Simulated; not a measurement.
# MgSr, a composed functional: a self-consistent calculation at fixed positions

Program: an electronic-structure code (development build), plane waves with its own PAW datasets. The cell is strained, with displaced atoms. It was generated, and needn't be a real material.

## Input

Lengths are in Å, energies in eV and positions fractional. Keys for the starting density, mixing and convergence are left out.

```yaml
crystal:
  lattice:
    - [4.11037, 0.055038, -0.023921]
    - [0.055038, 3.975688, -0.011878]
    - [-0.023921, -0.011878, 4.037115]
  atoms:
    - { symbol: Mg, position: [0.072479, 0.056613, 0.018552] }
    - { symbol: Sr, position: [0.45704, 0.452477, 0.547905] }
kpoints:
  mp_grid: { grid: [5, 5, 5], shift: [0.0, 0.5, 0.5] }
magnetization:
  spin_polarized: false
scf:
  occupations: { method: fermi_dirac }
  lower_state_search: "off"
hamiltonian:
  pseudopotentials: { kind: paw }
  xc: { exchange: { slater: 0.84, pbe: 0.16 }, correlation: pbe }
basis:
  ecutwfc: 420
```

## Result

- Free energy: -5318.7316 eV per cell, -2659.3658 eV per atom (its zero depends on the PAW datasets)
- Energy extrapolated to zero smearing: -5318.7024 eV per cell
- Valence electrons: 20
- k-points at the start of the run: 63
- Spin: not polarised

Electrons near each atom are the smooth valence density's integral over a sphere (radii in Å: Mg 1.40, Sr 1.40). The spheres may overlap, only waves up to 11 Å⁻¹ are summed, and the values aren't ionic charges.

| Atom | Electrons |
|---|---|
| Mg 1 | 8.88 |
| Sr 2 | 8.06 |

Long-wave Fourier components of the smooth valence density, as its integral over the cell times exp(-iG·r), in electrons:

| h k l | d, Å | Re | Im |
|---|---|---|---|
| 1 0 0 | 4.109 | 1.21 | -5.19 |
| 0 0 1 | 4.037 | 2.08 | 0.89 |
| 0 1 0 | 3.974 | 1.66 | -4.54 |
| 1 0 -1 | 2.897 | 10.2 | 0.05 |
| 1 1 0 | 2.896 | 8.44 | -2.68 |
| 1 0 1 | 2.863 | 10.1 | -3.87 |
| 0 1 -1 | 2.840 | 10.2 | 0.78 |
| 0 1 1 | 2.824 | 10.3 | -3.13 |
| 1 -1 0 | 2.819 | 11.1 | -0.81 |
| 1 1 -1 | 2.367 | 2.63 | -6.58 |
| 1 1 1 | 2.340 | 0.57 | -5.86 |
| 1 -1 -1 | 2.315 | 3.12 | -0.76 |
| 1 -1 1 | 2.307 | 3.04 | -0.30 |
| 2 0 0 | 2.054 | 5.71 | -3.36 |

This state isn't known to be the ground state.
